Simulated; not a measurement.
# GaRb2I6, PBE: a self-consistent calculation at fixed positions

Program: an electronic-structure code (development build), plane waves with its own PAW datasets. The cell is a known structure type with other elements put in, at an estimated volume. It was generated, and needn't be a real material.

## Input

Lengths are in Å, energies in eV and positions fractional. Keys for the starting density, mixing and convergence are left out.

```yaml
crystal:
  lattice:
    - [0.0, 5.744714, 5.744714]
    - [5.744714, 0.0, 5.744714]
    - [5.744714, 5.744714, 0.0]
  atoms:
    - { symbol: Ga, position: [0.0, 0.0, 0.0] }
    - { symbol: Rb, position: [0.25, 0.25, 0.25] }
    - { symbol: Rb, position: [0.75, 0.75, 0.75] }
    - { symbol: I, position: [0.755, 0.245, 0.245] }
    - { symbol: I, position: [0.245, 0.755, 0.245] }
    - { symbol: I, position: [0.245, 0.755, 0.755] }
    - { symbol: I, position: [0.755, 0.245, 0.755] }
    - { symbol: I, position: [0.245, 0.245, 0.755] }
    - { symbol: I, position: [0.755, 0.755, 0.245] }
kpoints:
  mp_grid: { grid: [3, 3, 3], shift: [0.0, 0.0, 0.0] }
magnetization:
  spin_polarized: false
scf:
  occupations: { method: methfessel_paxton, width: 0.2064 }
  lower_state_search: "off"
hamiltonian:
  pseudopotentials: { kind: paw }
  xc: pbe
basis:
  ecutwfc: 420
```

## Result

- Free energy: -55402.3080 eV per cell, -6155.8120 eV per atom (its zero depends on the PAW datasets)
- Energy extrapolated to zero smearing: -55402.3048 eV per cell
- Valence electrons: 133
- k-points at the start of the run: 4
- Spin: not polarised

Electrons near each atom are the smooth valence density's integral over a sphere (radii in Å: Ga 1.40, Rb 1.40, I 1.40). The spheres may overlap, only waves up to 11 Å⁻¹ are summed, and the values aren't ionic charges.

| Atom | Electrons |
|---|---|
| Ga 1 | 11.78 |
| Rb 2 | 7.42 |
| Rb 3 | 7.42 |
| I 4 | 15.05 |
| I 5 | 15.05 |
| I 6 | 15.05 |
| I 7 | 15.05 |
| I 8 | 15.05 |
| I 9 | 15.05 |

Long-wave Fourier components of the smooth valence density, as its integral over the cell times exp(-iG·r), in electrons:

| h k l | d, Å | Re | Im |
|---|---|---|---|
| 0 0 1 | 6.633 | 14.6 | 0.00 |
| 0 1 0 | 6.633 | 14.6 | 0.00 |
| 1 0 0 | 6.633 | 14.6 | 0.00 |
| 1 1 1 | 6.633 | 14.6 | 0.00 |
| 0 1 1 | 5.745 | 26.7 | 0.00 |
| 1 0 1 | 5.745 | 26.7 | 0.00 |
| 1 1 0 | 5.745 | 26.7 | 0.00 |
| 0 1 -1 | 4.062 | -3.58 | 0.00 |
| 1 0 -1 | 4.062 | -3.58 | 0.00 |
| 1 1 2 | 4.062 | -3.58 | 0.00 |
| 1 2 1 | 4.062 | -3.58 | 0.00 |
| 1 -1 0 | 4.062 | -3.58 | 0.00 |
| 2 1 1 | 4.062 | -3.58 | 0.00 |
| 0 1 2 | 3.464 | 8.94 | 0.00 |

This state isn't known to be the ground state.
